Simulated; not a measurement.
# Br2O2Sc2Co2Pt4Cr2, a composed functional: a self-consistent calculation at fixed positions

Program: an electronic-structure code (development build), plane waves with its own PAW datasets. The cell is a stack of two films. It was generated, and needn't be a real material.

## Input

Lengths are in Å, energies in eV and positions fractional. Keys for the starting density, mixing and convergence are left out.

```yaml
crystal:
  lattice:
    - [3.926149, -0.062612, -0.008635]
    - [0.05936, -3.671766, -0.009881]
    - [-0.037871, 0.045713, 17.14817]
  atoms:
    - { symbol: Br, position: [0.390462, 0.321808, 0.214667] }
    - { symbol: Br, position: [0.858453, 0.828384, 0.063954] }
    - { symbol: O, position: [0.892761, 0.784955, 0.368587] }
    - { symbol: O, position: [0.395633, 0.27826, 0.411934] }
    - { symbol: Sc, position: [0.401772, 0.782565, 0.340777] }
    - { symbol: Sc, position: [0.867568, 0.27004, 0.450407] }
    - { symbol: Co, position: [0.410937, 0.052118, 0.699778] }
    - { symbol: Co, position: [0.39958, 0.025612, 0.931322] }
    - { symbol: Pt, position: [0.376311, 0.54071, 0.593612] }
    - { symbol: Pt, position: [0.410224, 0.535306, 0.80703] }
    - { symbol: Pt, position: [0.88811, 0.051491, 0.588386] }
    - { symbol: Pt, position: [0.923524, 0.079821, 0.824908] }
    - { symbol: Cr, position: [0.898027, 0.558918, 0.703682] }
    - { symbol: Cr, position: [0.855359, 0.543062, 0.928504] }
kpoints:
  mp_grid: { grid: [5, 5, 1], shift: [0.5, 0.5, 0.0] }
magnetization:
  spin_polarized: false
scf:
  occupations: { method: fermi_dirac, width: 0.071 }
  lower_state_search: "off"
hamiltonian:
  pseudopotentials: { kind: paw }
  xc: { exchange: r2scan, correlation: pbesol }
basis:
  ecutwfc: 500
```

## Result

- Free energy: -78278.8162 eV per cell, -5591.3440 eV per atom (its zero depends on the PAW datasets)
- Energy extrapolated to zero smearing: -78278.6949 eV per cell
- Valence electrons: 182
- k-points at the start of the run: 13
- Spin: not polarised

Electrons near each atom are the smooth valence density's integral over a sphere (radii in Å: Br 1.40, O 0.95, Sc 1.40, Co 1.39, Pt 1.40, Cr 1.40). The spheres may overlap, only waves up to 11 Å⁻¹ are summed, and the values aren't ionic charges.

| Atom | Electrons |
|---|---|
| Br 1 | 6.10 |
| Br 2 | 6.00 |
| O 3 | 5.78 |
| O 4 | 5.80 |
| Sc 5 | 9.76 |
| Sc 6 | 9.81 |
| Co 7 | 16.78 |
| Co 8 | 16.39 |
| Pt 9 | 17.10 |
| Pt 10 | 17.21 |
| Pt 11 | 17.17 |
| Pt 12 | 17.21 |
| Cr 13 | 13.39 |
| Cr 14 | 13.24 |

Long-wave Fourier components of the smooth valence density, as its integral over the cell times exp(-iG·r), in electrons:

| h k l | d, Å | Re | Im |
|---|---|---|---|
| 0 0 1 | 17.148 | -14.3 | 64.5 |
| 0 0 2 | 8.574 | -9.32 | 18.4 |
| 0 0 3 | 5.716 | 11.3 | 12.5 |
| 0 0 4 | 4.287 | -24.8 | 5.34 |
| 1 0 0 | 3.925 | -8.57 | -0.60 |
| 1 0 -1 | 3.829 | -1.58 | 1.23 |
| 1 0 1 | 3.822 | -1.63 | 1.13 |
| 0 1 0 | 3.670 | 6.12 | -4.60 |
| 0 1 -1 | 3.593 | -2.04 | 4.12 |
| 0 1 1 | 3.585 | 9.95 | 7.93 |
| 1 0 -2 | 3.574 | 10.9 | 13.0 |
| 1 0 2 | 3.563 | 8.96 | 8.92 |
| 0 0 5 | 3.430 | 13.2 | 12.7 |
| 0 1 -2 | 3.381 | 4.72 | -6.30 |

This state isn't known to be the ground state.
